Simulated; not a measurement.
# Ge, PBE: a self-consistent calculation at fixed positions

Program: an electronic-structure code (development build), plane waves with its own PAW datasets. The system is an isolated atom, molecule or cluster in a periodic box.

## Input

Lengths are in Å, energies in eV and positions fractional. Keys for the starting density, mixing and convergence are left out.

```yaml
crystal:
  lattice:
    - [9.455544, 0.0, 0.0]
    - [0.0, 7.281784, 0.0]
    - [0.0, 0.0, 7.335008]
  atoms:
    - { symbol: Ge, position: [0.341602, 0.163076, 0.748249] }
kpoints:
  mp_grid: { grid: [1, 1, 1], shift: [0.0, 0.0, 0.0] }
magnetization:
  spin_polarized: false
scf:
  occupations: { method: fermi_dirac }
  lower_state_search: "off"
hamiltonian:
  pseudopotentials: { kind: paw }
  xc: pbe
basis:
  ecutwfc: 420
```

## Result

- Free energy: -4290.8074 eV per cell, -4290.8074 eV per atom (its zero depends on the PAW datasets)
- Energy extrapolated to zero smearing: -4290.6169 eV per cell
- Valence electrons: 14
- k-points at the start of the run: 1
- Spin: not polarised

Electrons near each atom are the smooth valence density's integral over a sphere (radii in Å: Ge 1.40). The spheres may overlap, only waves up to 11 Å⁻¹ are summed, and the values aren't ionic charges.

| Atom | Electrons |
|---|---|
| Ge 1 | 12.31 |

Long-wave Fourier components of the smooth valence density, as its integral over the cell times exp(-iG·r), in electrons:

| h k l | d, Å | Re | Im |
|---|---|---|---|
| 1 0 0 | 9.456 | -7.22 | -11.1 |
| 0 0 1 | 7.335 | -0.14 | 12.9 |
| 0 1 0 | 7.282 | 6.68 | -11.0 |
| 1 0 1 | 5.796 | 10.4 | -6.57 |
| 1 0 -1 | 5.796 | -10.2 | 6.80 |
| 1 1 0 | 5.769 | -12.3 | 0.36 |
| 1 -1 0 | 5.769 | 5.33 | -11.1 |
| 0 1 1 | 5.168 | 10.2 | 6.33 |
| 0 1 -1 | 5.168 | -10.3 | -6.10 |
| 2 0 0 | 4.728 | -4.72 | 10.6 |
| 1 1 1 | 4.535 | -0.21 | -11.5 |
| 1 1 -1 | 4.535 | 0.46 | 11.5 |
| 1 -1 1 | 4.535 | 10.3 | 5.10 |
| 1 -1 -1 | 4.535 | -10.4 | -4.87 |

This state isn't known to be the ground state.
